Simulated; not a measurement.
# Cs2TiCl6Na, PBE: a self-consistent calculation at fixed positions

Program: an electronic-structure code (development build), plane waves with its own PAW datasets. The cell is a known structure type with other elements put in, at an estimated volume. It was generated, and needn't be a real material.

## Input

Lengths are in Å, energies in eV and positions fractional. Keys for the starting density, mixing and convergence are left out.

```yaml
crystal:
  lattice:
    - [0.0, 5.170797, 5.170797]
    - [5.170797, 0.0, 5.170797]
    - [5.170797, 5.170797, 0.0]
  atoms:
    - { symbol: Cs, position: [0.75, 0.75, 0.75] }
    - { symbol: Cs, position: [0.25, 0.25, 0.25] }
    - { symbol: Ti, position: [0.0, 0.0, 0.0], spin: 1.0 }
    - { symbol: Cl, position: [0.7696, 0.7696, 0.2304] }
    - { symbol: Cl, position: [0.2304, 0.2304, 0.7696] }
    - { symbol: Cl, position: [0.2304, 0.7696, 0.7696] }
    - { symbol: Cl, position: [0.7696, 0.2304, 0.2304] }
    - { symbol: Cl, position: [0.7696, 0.2304, 0.7696] }
    - { symbol: Cl, position: [0.2304, 0.7696, 0.2304] }
    - { symbol: Na, position: [0.5, 0.5, 0.5] }
kpoints:
  mp_grid: { grid: [3, 3, 3], shift: [0.0, 0.0, 0.0] }
magnetization:
  spin_polarized: true
scf:
  occupations: { method: cold, width: 0.0275 }
hamiltonian:
  pseudopotentials: { kind: paw }
  xc: pbe
basis:
  ecutwfc: 420
```

## Result

- Free energy: -21823.0256 eV per cell, -2182.3026 eV per atom (its zero depends on the PAW datasets)
- Energy extrapolated to zero smearing: -21823.0256 eV per cell
- Valence electrons: 81
- k-points at the start of the run: 14 (the crystal's symmetry wasn't imposed)
- Spin: collinear
- Total spin moment of the cell: about 1.0 μB

Electrons near each atom are the smooth valence density's integral over a sphere (radii in Å: Cs 1.40, Ti 1.40, Cl 1.28, Na 1.40). The spheres may overlap, only waves up to 11 Å⁻¹ are summed, and the values aren't ionic charges. The spin moments are the program's own, from other spheres that don't overlap.

| Atom | Electrons | Spin moment, μB |
|---|---|---|
| Cs 1 | 6.69 | 0.00 |
| Cs 2 | 6.69 | 0.00 |
| Ti 3 | 11.03 | 0.77 |
| Cl 4 | 6.27 | 0.00 |
| Cl 5 | 6.27 | 0.00 |
| Cl 6 | 6.27 | 0.00 |
| Cl 7 | 6.27 | 0.00 |
| Cl 8 | 6.27 | 0.00 |
| Cl 9 | 6.27 | 0.00 |
| Na 10 | 8.25 | 0.00 |

Long-wave Fourier components of the smooth valence density, as its integral over the cell times exp(-iG·r), in electrons:

| h k l | d, Å | Re | Im |
|---|---|---|---|
| 0 0 1 | 5.971 | 6.56 | 0.00 |
| 0 1 0 | 5.971 | 6.56 | 0.00 |
| 1 0 0 | 5.971 | 6.56 | 0.00 |
| 1 1 1 | 5.971 | 6.55 | 0.00 |
| 0 1 1 | 5.171 | 17.2 | 0.00 |
| 1 0 1 | 5.171 | 17.2 | 0.00 |
| 1 1 0 | 5.171 | 17.2 | 0.00 |
| 0 1 -1 | 3.656 | 15.3 | 0.00 |
| 1 0 -1 | 3.656 | 15.3 | 0.00 |
| 1 1 2 | 3.656 | 15.2 | 0.00 |
| 1 2 1 | 3.656 | 15.2 | 0.00 |
| 1 -1 0 | 3.656 | 15.3 | 0.00 |
| 2 1 1 | 3.656 | 15.2 | 0.00 |
| 0 1 2 | 3.118 | -0.18 | 0.00 |

This state isn't known to be the ground state.
